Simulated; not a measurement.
# Yb2Ir4, PBE +U: a self-consistent calculation at fixed positions

Program: an electronic-structure code (development build), plane waves with its own PAW datasets. The cell matches entry 1537899 of the Crystallography Open Database, at 1.018 times its volume per atom.

## Input

Lengths are in Å, energies in eV and positions fractional. Keys for the starting density, mixing and convergence are left out.

```yaml
crystal:
  lattice:
    - [0.0, 3.76050191, 3.76050191]
    - [3.76050191, 0.0, 3.76050191]
    - [3.76050191, 3.76050191, 0.0]
  atoms:
    - { symbol: Yb, position: [0.0, 0.0, 0.0] }
    - { symbol: Yb, position: [0.25, 0.25, 0.25] }
    - { symbol: Ir, position: [0.625, 0.625, 0.625] }
    - { symbol: Ir, position: [0.125, 0.625, 0.625] }
    - { symbol: Ir, position: [0.625, 0.625, 0.125] }
    - { symbol: Ir, position: [0.625, 0.125, 0.625] }
kpoints:
  mp_grid: { grid: [4, 4, 4], shift: [0.0, 0.0, 0.0] }
magnetization:
  spin_polarized: true
scf:
  occupations: { method: cold, width: 0.2333 }
hamiltonian:
  pseudopotentials: { kind: paw }
  xc: pbe
  hubbard:
    projectors: all-electron-ortho-atomic
    sites: [{ species: Yb, l: f, u_eff: 6.51 }]
basis:
  ecutwfc: 420
```

## Result

- Free energy: -75333.1015 eV per cell, -12555.5169 eV per atom (its zero depends on the PAW datasets)
- Energy extrapolated to zero smearing: -75333.1229 eV per cell
- Valence electrons: 116
- k-points at the start of the run: 8
- Spin: collinear, with every site's spin moment under 0.01 μB

Electrons near each atom are the smooth valence density's integral over a sphere (radii in Å: Yb 1.40, Ir 1.40). The spheres may overlap, only waves up to 11 Å⁻¹ are summed, and the values aren't ionic charges.

| Atom | Electrons |
|---|---|
| Yb 1 | 22.27 |
| Yb 2 | 22.27 |
| Ir 3 | 16.13 |
| Ir 4 | 16.13 |
| Ir 5 | 16.13 |
| Ir 6 | 16.13 |

Long-wave Fourier components of the smooth valence density, as its integral over the cell times exp(-iG·r), in electrons:

| h k l | d, Å | Re | Im |
|---|---|---|---|
| 0 0 1 | 4.342 | 1.27 | -1.27 |
| 0 1 0 | 4.342 | 1.27 | -1.27 |
| 1 0 0 | 4.342 | 1.27 | -1.27 |
| 1 1 1 | 4.342 | 1.27 | 1.27 |
| 0 1 -1 | 2.659 | 30.4 | 0.00 |
| 1 0 -1 | 2.659 | 30.4 | 0.00 |
| 1 1 2 | 2.659 | 30.4 | 0.00 |
| 1 -1 0 | 2.659 | 30.4 | 0.00 |
| 1 2 1 | 2.659 | 30.4 | 0.00 |
| 2 1 1 | 2.659 | 30.4 | 0.00 |
| 1 1 -1 | 2.268 | 23.5 | -23.5 |
| 1 2 0 | 2.268 | 23.5 | 23.5 |
| 2 1 0 | 2.268 | 23.5 | 23.5 |
| 2 2 1 | 2.268 | 23.5 | -23.5 |

This state isn't known to be the ground state.
